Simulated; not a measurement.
# O6Ir2Ca2, PBE: a self-consistent calculation at fixed positions

Program: an electronic-structure code (development build), plane waves with its own PAW datasets. The cell is disordered. It was generated, and needn't be a real material.

## Input

Lengths are in Å, energies in eV and positions fractional. Keys for the starting density, mixing and convergence are left out.

```yaml
crystal:
  lattice:
    - [4.437611, -0.194406, -0.297544]
    - [-0.00241, 5.369641, -0.182007]
    - [0.270722, -0.341275, 4.957595]
  atoms:
    - { symbol: O, position: [0.827352, 0.970152, 0.505176] }
    - { symbol: O, position: [0.351247, 0.526017, 0.885741] }
    - { symbol: O, position: [0.302, 0.676464, 0.515169] }
    - { symbol: O, position: [0.466501, 0.932871, 0.401126] }
    - { symbol: O, position: [0.7318, 0.768707, 0.234358] }
    - { symbol: O, position: [0.129786, 0.603705, 0.21216] }
    - { symbol: Ir, position: [0.204423, 0.231462, 0.57974] }
    - { symbol: Ir, position: [0.369101, 0.939787, 0.942259] }
    - { symbol: Ca, position: [0.704839, 0.326375, 0.247583] }
    - { symbol: Ca, position: [0.854856, 0.637086, 0.780982] }
kpoints:
  mp_grid: { grid: [4, 4, 4], shift: [0.0, 0.0, 0.0] }
magnetization:
  spin_polarized: false
scf:
  occupations: { method: fermi_dirac }
  lower_state_search: "off"
hamiltonian:
  pseudopotentials: { kind: paw }
  xc: pbe
basis:
  ecutwfc: 420
```

## Result

- Free energy: -30889.4108 eV per cell, -3088.9411 eV per atom (its zero depends on the PAW datasets)
- Energy extrapolated to zero smearing: -30889.2955 eV per cell
- Valence electrons: 90
- k-points at the start of the run: 36
- Spin: not polarised

Electrons near each atom are the smooth valence density's integral over a sphere (radii in Å: O 0.95, Ir 1.40, Ca 1.40). The spheres may overlap, only waves up to 11 Å⁻¹ are summed, and the values aren't ionic charges.

| Atom | Electrons |
|---|---|
| O 1 | 5.55 |
| O 2 | 5.56 |
| O 3 | 5.48 |
| O 4 | 5.57 |
| O 5 | 5.55 |
| O 6 | 5.47 |
| Ir 7 | 15.96 |
| Ir 8 | 15.81 |
| Ca 9 | 8.69 |
| Ca 10 | 8.79 |

Long-wave Fourier components of the smooth valence density, as its integral over the cell times exp(-iG·r), in electrons:

| h k l | d, Å | Re | Im |
|---|---|---|---|
| 0 1 0 | 5.340 | 4.74 | 7.70 |
| 0 0 1 | 4.950 | -6.54 | 2.09 |
| 1 0 0 | 4.447 | -7.08 | -13.6 |
| 0 1 -1 | 3.832 | -3.40 | 9.56 |
| 1 -1 0 | 3.492 | -5.06 | 0.45 |
| 0 1 1 | 3.457 | -1.33 | 10.6 |
| 1 1 0 | 3.347 | -13.7 | -5.62 |
| 1 0 -1 | 3.331 | -19.9 | -1.82 |
| 1 0 1 | 3.286 | 4.94 | 2.87 |
| 1 -1 1 | 2.933 | -10.4 | -0.39 |
| 1 1 -1 | 2.874 | -2.11 | 2.69 |
| 1 -1 -1 | 2.780 | -12.2 | -19.4 |
| 1 1 1 | 2.681 | 6.64 | -10.5 |
| 0 2 0 | 2.670 | -0.89 | -0.02 |

This state isn't known to be the ground state.
